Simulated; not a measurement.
# ErO4Bi2Br, r2SCAN +U: a self-consistent calculation at fixed positions

Program: an electronic-structure code (development build), plane waves with its own PAW datasets. The cell is a slab in vacuum. It was generated, and needn't be a real material.

## Input

Lengths are in Å, energies in eV and positions fractional. Keys for the starting density, mixing and convergence are left out.

```yaml
crystal:
  lattice:
    - [3.680571, 0.0, 0.0]
    - [-0.032032, 9.503798, 0.0]
    - [0.0, 0.0, 19.68202805]
  atoms:
    - { symbol: Er, position: [0.010557, 0.941221, 0.48382622] }
    - { symbol: O, position: [0.502151, 0.810856, 0.45748718] }
    - { symbol: O, position: [0.994126, 0.745464, 0.54481697] }
    - { symbol: O, position: [0.522002, 0.066423, 0.51763337] }
    - { symbol: O, position: [0.018618, 0.142846, 0.43186607] }
    - { symbol: Bi, position: [0.507734, 0.625354, 0.52311631] }
    - { symbol: Bi, position: [0.503636, 0.24864, 0.44516698] }
    - { symbol: Br, position: [0.018243, 0.370496, 0.56813394] }
kpoints:
  mp_grid: { grid: [5, 2, 1], shift: [0.0, 0.5, 0.0] }
magnetization:
  spin_polarized: true
scf:
  occupations: { method: fermi_dirac }
hamiltonian:
  pseudopotentials: { kind: paw }
  xc: r2scan
  hubbard:
    projectors: all-electron-ortho-atomic
    sites: [{ species: Er, l: f, u_eff: 6.25 }]
efield:
  axis: 3
  dipole_correction: true
  amplitude: 0.234
basis:
  ecutwfc: 500
```

## Result

- Free energy: -41991.0813 eV per cell, -5248.8852 eV per atom (its zero depends on the PAW datasets)
- Energy extrapolated to zero smearing: -41991.0812 eV per cell
- Valence electrons: 83
- k-points at the start of the run: 5
- Spin: collinear
- Total spin moment of the cell: about 3.0 μB

Electrons near each atom are the smooth valence density's integral over a sphere (radii in Å: Er 1.40, O 0.95, Bi 1.40, Br 1.40). The spheres may overlap, only waves up to 11 Å⁻¹ are summed, and the values aren't ionic charges. The spin moments are the program's own, from other spheres that don't overlap.

| Atom | Electrons | Spin moment, μB |
|---|---|---|
| Er 1 | 19.98 | 2.96 |
| O 2 | 5.69 | -0.01 |
| O 3 | 5.68 | 0.00 |
| O 4 | 5.64 | -0.01 |
| O 5 | 5.78 | 0.00 |
| Bi 6 | 12.70 | 0.00 |
| Bi 7 | 12.79 | 0.00 |
| Br 8 | 6.06 | 0.00 |

Eigenvalues of the Hubbard occupation matrices (spin up; spin down):

- Er 1 4f: 1.00 1.00 1.00 1.00 1.00 1.00 1.00; 0.01 0.01 0.02 1.00 1.00 1.00 1.00

Long-wave Fourier components of the smooth valence density, as its integral over the cell times exp(-iG·r), in electrons:

| h k l | d, Å | Re | Im |
|---|---|---|---|
| 0 0 1 | 19.682 | -79.1 | -3.88 |
| 0 0 2 | 9.841 | 68.3 | 7.13 |
| 0 1 0 | 9.504 | 16.6 | 3.18 |
| 0 1 1 | 8.558 | -21.4 | -11.0 |
| 0 1 -1 | 8.558 | -11.5 | 2.42 |
| 0 1 2 | 6.836 | 25.1 | 19.4 |
| 0 1 -2 | 6.836 | 6.97 | -5.02 |
| 0 0 3 | 6.561 | -53.2 | -9.26 |
| 0 1 3 | 5.399 | -26.8 | -26.4 |
| 0 1 -3 | 5.399 | -3.65 | 4.90 |
| 0 0 4 | 4.920 | 36.8 | 10.0 |
| 0 2 0 | 4.752 | -5.21 | -0.08 |
| 0 2 1 | 4.619 | 4.08 | 2.81 |
| 0 2 -1 | 4.619 | 4.01 | -2.66 |

This state isn't known to be the ground state. An open f shell has many self-consistent states, and a run often ends in a higher one.
